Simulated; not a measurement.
# Ca7S8, PBE: a self-consistent calculation at fixed positions

Program: an electronic-structure code (development build), plane waves with its own PAW datasets. The cell is a crystal's, with a point defect. It was generated, and needn't be a real material.

## Input

Lengths are in Å, energies in eV and positions fractional. Keys for the starting density, mixing and convergence are left out.

```yaml
crystal:
  lattice:
    - [0.0, 5.68292387, 5.68292387]
    - [5.68292387, 0.0, 5.68292387]
    - [5.68292387, 5.68292387, 0.0]
  atoms:
    - { symbol: Ca, position: [0.0, 0.0, 0.5] }
    - { symbol: Ca, position: [0.0, 0.5, 0.0] }
    - { symbol: Ca, position: [0.0, 0.5, 0.5] }
    - { symbol: Ca, position: [0.5, 0.0, 0.0] }
    - { symbol: Ca, position: [0.5, 0.0, 0.5] }
    - { symbol: Ca, position: [0.5, 0.5, 0.0] }
    - { symbol: Ca, position: [0.5, 0.5, 0.5] }
    - { symbol: S, position: [0.25, 0.25, 0.25] }
    - { symbol: S, position: [0.25214114, 0.25214114, 0.74785886], spin: 0.1667 }
    - { symbol: S, position: [0.25214114, 0.74785886, 0.25214114], spin: 0.1667 }
    - { symbol: S, position: [0.25214114, 0.74785886, 0.74785886], spin: 0.1667 }
    - { symbol: S, position: [0.74785886, 0.25214114, 0.25214114], spin: 0.1667 }
    - { symbol: S, position: [0.74785886, 0.25214114, 0.74785886], spin: 0.1667 }
    - { symbol: S, position: [0.74785886, 0.74785886, 0.25214114], spin: 0.1667 }
    - { symbol: S, position: [0.75, 0.75, 0.75] }
kpoints:
  mp_grid: { grid: [3, 3, 3], shift: [0.0, 0.0, 0.0] }
magnetization:
  spin_polarized: true
scf:
  occupations: { method: fermi_dirac, width: 0.01 }
hamiltonian:
  pseudopotentials: { kind: paw }
  xc: pbe
basis:
  ecutwfc: 420
total_charge: -1
```

## Result

- Free energy: -19957.0014 eV per cell, -1330.4668 eV per atom (its zero depends on the PAW datasets)
- Energy extrapolated to zero smearing: -19956.9990 eV per cell
- Valence electrons: 119
- k-points at the start of the run: 4
- Spin: collinear
- Total spin moment of the cell: about 0.8 μB

Electrons near each atom are the smooth valence density's integral over a sphere (radii in Å: Ca 1.40, S 1.32). The spheres may overlap, only waves up to 11 Å⁻¹ are summed, and the values aren't ionic charges. The spin moments are the program's own, from other spheres that don't overlap.

| Atom | Electrons | Spin moment, μB |
|---|---|---|
| Ca 1 | 8.48 | 0.00 |
| Ca 2 | 8.48 | 0.00 |
| Ca 3 | 8.48 | 0.00 |
| Ca 4 | 8.48 | 0.00 |
| Ca 5 | 8.48 | 0.00 |
| Ca 6 | 8.48 | 0.00 |
| Ca 7 | 8.54 | 0.00 |
| S 8 | 5.42 | 0.01 |
| S 9 | 5.35 | 0.10 |
| S 10 | 5.35 | 0.10 |
| S 11 | 5.35 | 0.10 |
| S 12 | 5.35 | 0.10 |
| S 13 | 5.35 | 0.10 |
| S 14 | 5.35 | 0.10 |
| S 15 | 5.42 | 0.01 |

Long-wave Fourier components of the smooth valence density, as its integral over the cell times exp(-iG·r), in electrons:

| h k l | d, Å | Re | Im |
|---|---|---|---|
| 0 1 0 | 6.562 | -8.88 | 0.00 |
| 1 0 0 | 6.562 | -8.88 | 0.00 |
| 0 0 1 | 6.562 | -8.88 | 0.00 |
| 1 1 1 | 6.562 | -8.88 | 0.00 |
| 0 1 1 | 5.683 | -7.89 | 0.00 |
| 1 0 1 | 5.683 | -7.89 | 0.00 |
| 1 1 0 | 5.683 | -7.89 | 0.00 |
| 0 1 -1 | 4.018 | -6.77 | 0.00 |
| 1 0 -1 | 4.018 | -6.77 | 0.00 |
| 1 1 2 | 4.018 | -6.77 | 0.00 |
| 1 2 1 | 4.018 | -6.77 | 0.00 |
| 1 -1 0 | 4.018 | -6.77 | 0.00 |
| 2 1 1 | 4.018 | -6.77 | 0.00 |
| 0 2 1 | 3.427 | -6.07 | 0.00 |

This state isn't known to be the ground state.
